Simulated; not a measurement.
# O6NiVSr2, r2SCAN: a self-consistent calculation at fixed positions

Program: an electronic-structure code (development build), plane waves with its own PAW datasets. The cell is a known structure type with other elements put in, at an estimated volume. It was generated, and needn't be a real material.

## Input

Lengths are in Å, energies in eV and positions fractional. Keys for the starting density, mixing and convergence are left out.

```yaml
crystal:
  lattice:
    - [0.0, 5.59833108, 0.0]
    - [5.59833108, 0.0, 0.0]
    - [2.79916605, 2.79916605, -3.9825789]
  atoms:
    - { symbol: O, position: [0.2426, 0.2426, 0.5148] }
    - { symbol: O, position: [0.7574, 0.7574, 0.4852] }
    - { symbol: Ni, position: [0.5, 0.5, 0.0] }
    - { symbol: V, position: [0.0, 0.0, 0.0] }
    - { symbol: Sr, position: [0.75, 0.25, 0.5] }
    - { symbol: Sr, position: [0.25, 0.75, 0.5] }
    - { symbol: O, position: [0.2187, 0.2689, 0.0] }
    - { symbol: O, position: [0.2689, 0.7813, 0.0] }
    - { symbol: O, position: [0.7813, 0.7311, 0.0] }
    - { symbol: O, position: [0.7311, 0.2187, 0.0] }
kpoints:
  mp_grid: { grid: [4, 4, 5], shift: [0.0, 0.0, 0.0] }
magnetization:
  spin_polarized: false
scf:
  occupations: { method: fermi_dirac }
  lower_state_search: "off"
hamiltonian:
  pseudopotentials: { kind: paw }
  xc: r2scan
basis:
  ecutwfc: 500
```

## Result

- Free energy: -19292.5285 eV per cell, -1929.2528 eV per atom (its zero depends on the PAW datasets)
- Energy extrapolated to zero smearing: -19292.4743 eV per cell
- Valence electrons: 87
- k-points at the start of the run: 42
- Spin: not polarised

Electrons near each atom are the smooth valence density's integral over a sphere (radii in Å: O 0.95, Ni 1.38, V 1.40, Sr 1.40). The spheres may overlap, only waves up to 11 Å⁻¹ are summed, and the values aren't ionic charges.

| Atom | Electrons |
|---|---|
| O 1 | 5.66 |
| O 2 | 5.66 |
| Ni 3 | 17.67 |
| V 4 | 13.16 |
| Sr 5 | 8.00 |
| Sr 6 | 8.00 |
| O 7 | 5.66 |
| O 8 | 5.66 |
| O 9 | 5.66 |
| O 10 | 5.66 |

Long-wave Fourier components of the smooth valence density, as its integral over the cell times exp(-iG·r), in electrons:

| h k l | d, Å | Re | Im |
|---|---|---|---|
| 0 1 0 | 4.580 | -3.99 | 0.00 |
| 0 1 1 | 4.580 | -3.99 | 0.00 |
| 1 0 0 | 4.580 | -3.99 | 0.00 |
| 1 0 1 | 4.580 | -3.99 | 0.00 |
| 0 0 1 | 3.983 | 22.6 | 0.00 |
| 1 1 1 | 3.959 | 22.1 | 0.00 |
| 1 -1 0 | 3.959 | 22.1 | 0.00 |
| 1 1 2 | 2.808 | 20.2 | 0.00 |
| 1 1 0 | 2.808 | 20.2 | 0.00 |
| 1 -1 1 | 2.808 | 20.2 | 0.00 |
| 1 -1 -1 | 2.808 | 20.2 | 0.00 |
| 0 2 1 | 2.799 | 21.4 | 0.00 |
| 2 0 1 | 2.799 | 21.4 | 0.00 |
| 0 1 2 | 2.399 | -5.64 | 0.00 |

This state isn't known to be the ground state.
